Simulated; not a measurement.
# K2Sb2Ga6, a composed functional: a self-consistent calculation at fixed positions

Program: an electronic-structure code (development build), plane waves with its own PAW datasets. The cell is a known structure type with other elements put in, then strained and with its atoms displaced. It was generated, and needn't be a real material.

## Input

Lengths are in Å, energies in eV and positions fractional. Keys for the starting density, mixing and convergence are left out.

```yaml
crystal:
  lattice:
    - [2.339403, -5.474623, -0.006197]
    - [2.332006, -2.244985, -5.007672]
    - [5.221319, 5.475473, 0.017952]
  atoms:
    - { symbol: K, position: [0.703658, 0.641248, 0.065087] }
    - { symbol: K, position: [0.289201, 0.351305, 0.93648] }
    - { symbol: Sb, position: [0.326521, 0.838347, 0.483096] }
    - { symbol: Sb, position: [0.659574, 0.172635, 0.514775] }
    - { symbol: Ga, position: [0.717322, 0.791376, 0.646253] }
    - { symbol: Ga, position: [0.124365, 0.109057, 0.667777] }
    - { symbol: Ga, position: [0.426316, 0.461964, 0.647299] }
    - { symbol: Ga, position: [0.234459, 0.215907, 0.341267] }
    - { symbol: Ga, position: [0.860578, 0.908982, 0.336509] }
    - { symbol: Ga, position: [0.557944, 0.526706, 0.323662] }
kpoints:
  mp_grid: { grid: [2, 2, 2], shift: [0, 0, 0] }
magnetization:
  spin_polarized: false
scf:
  occupations: { method: fermi_dirac, width: 0.0609 }
hamiltonian:
  pseudopotentials: { kind: paw }
  xc:
    exchange: pbe
    correlation: pbe
    exx: { coeff: 0.152, omega: 0.152 }
basis:
  ecutwfc: 420
```

## Result

The hybrid ran on the mesh above. Its free energy and density were then corrected to a 4×4×3 mesh, by adding the change that a PBE run showed between the two meshes.

- Free energy: -38729.3447 eV per cell, -3872.9345 eV per atom (its zero depends on the PAW datasets)
- Valence electrons: 126
- k-points at the start of the run: 8
- Spin: not polarised

Electrons near each atom are the smooth valence density's integral over a sphere (radii in Å: K 1.40, Sb 1.40, Ga 1.40). The spheres may overlap, only waves up to 11 Å⁻¹ are summed, and the values aren't ionic charges.

| Atom | Electrons |
|---|---|
| K 1 | 8.06 |
| K 2 | 8.02 |
| Sb 3 | 14.48 |
| Sb 4 | 14.40 |
| Ga 5 | 12.96 |
| Ga 6 | 12.44 |
| Ga 7 | 12.76 |
| Ga 8 | 12.73 |
| Ga 9 | 12.52 |
| Ga 10 | 12.56 |

Long-wave Fourier components of the smooth valence density, as its integral over the cell times exp(-iG·r), in electrons:

| h k l | d, Å | Re | Im |
|---|---|---|---|
| 0 0 1 | 6.745 | -50.3 | -1.76 |
| 0 1 0 | 5.007 | 4.79 | -2.53 |
| 1 1 0 | 4.997 | 2.56 | -1.56 |
| 1 0 -1 | 4.992 | 5.47 | 0.93 |
| 1 1 -1 | 4.605 | -15.7 | 1.12 |
| 1 0 0 | 4.594 | -21.5 | -1.07 |
| 0 1 1 | 4.588 | -16.1 | 1.62 |
| 0 1 -1 | 3.622 | -20.2 | -0.19 |
| 1 0 -2 | 3.608 | -20.6 | -3.66 |
| 1 1 1 | 3.606 | -15.9 | -2.79 |
| 0 0 2 | 3.373 | 2.02 | -1.68 |
| 1 1 -2 | 3.191 | 9.55 | 2.12 |
| 1 0 1 | 3.185 | 15.5 | -0.06 |
| 0 1 2 | 3.177 | 10.8 | 3.26 |

This state isn't known to be the ground state.
